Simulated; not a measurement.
# Bi2O2Br2, r2SCAN: a self-consistent calculation at fixed positions

Program: an electronic-structure code (development build), plane waves with its own PAW datasets. The cell is strained, with displaced atoms. It was generated, and needn't be a real material.

## Input

Lengths are in Å, energies in eV and positions fractional. Keys for the starting density, mixing and convergence are left out.

```yaml
crystal:
  lattice:
    - [3.883103, 0.012137, -0.000344]
    - [0.012137, 3.864746, 0.005283]
    - [-0.000712, 0.01093, 8.042622]
  atoms:
    - { symbol: Bi, position: [0.003256, 0.507387, 0.15083] }
    - { symbol: Bi, position: [0.484814, 0.003302, 0.842212] }
    - { symbol: O, position: [0.007861, 0.987794, 0.002247] }
    - { symbol: O, position: [0.506793, 0.500292, 9.1e-05] }
    - { symbol: Br, position: [0.003809, 0.499843, 0.653288] }
    - { symbol: Br, position: [0.494409, 0.997977, 0.352236] }
kpoints:
  mp_grid: { grid: [5, 5, 3], shift: [0.5, 0.5, 0.0] }
magnetization:
  spin_polarized: false
scf:
  occupations: { method: fermi_dirac, width: 0.0205 }
  lower_state_search: "off"
hamiltonian:
  pseudopotentials: { kind: paw }
  xc: r2scan
basis:
  ecutwfc: 500
```

## Result

- Free energy: -31547.1063 eV per cell, -5257.8510 eV per atom (its zero depends on the PAW datasets)
- Energy extrapolated to zero smearing: -31547.1063 eV per cell
- Valence electrons: 56
- k-points at the start of the run: 38
- Spin: not polarised

Electrons near each atom are the smooth valence density's integral over a sphere (radii in Å: Bi 1.40, O 0.95, Br 1.40). The spheres may overlap, only waves up to 11 Å⁻¹ are summed, and the values aren't ionic charges.

| Atom | Electrons |
|---|---|
| Bi 1 | 12.65 |
| Bi 2 | 12.61 |
| O 3 | 5.73 |
| O 4 | 5.72 |
| Br 5 | 6.12 |
| Br 6 | 6.12 |

Long-wave Fourier components of the smooth valence density, as its integral over the cell times exp(-iG·r), in electrons:

| h k l | d, Å | Re | Im |
|---|---|---|---|
| 0 0 1 | 8.043 | 19.3 | 0.34 |
| 0 0 2 | 4.021 | 0.32 | -0.34 |
| 1 0 0 | 3.883 | 0.03 | -1.40 |
| 0 1 0 | 3.865 | 0.00 | 0.69 |
| 1 0 -1 | 3.497 | -0.06 | 8.43 |
| 1 0 1 | 3.497 | 0.97 | -9.37 |
| 0 1 1 | 3.487 | 0.08 | 9.27 |
| 0 1 -1 | 3.480 | -0.97 | -8.27 |
| 1 0 -2 | 2.794 | -0.09 | 18.6 |
| 1 0 2 | 2.793 | 0.89 | -18.0 |
| 0 1 2 | 2.790 | -0.02 | 18.4 |
| 0 1 -2 | 2.783 | -0.84 | -17.7 |
| 1 1 0 | 2.748 | -10.5 | -0.19 |
| 1 -1 0 | 2.731 | -10.4 | -1.68 |

This state isn't known to be the ground state.
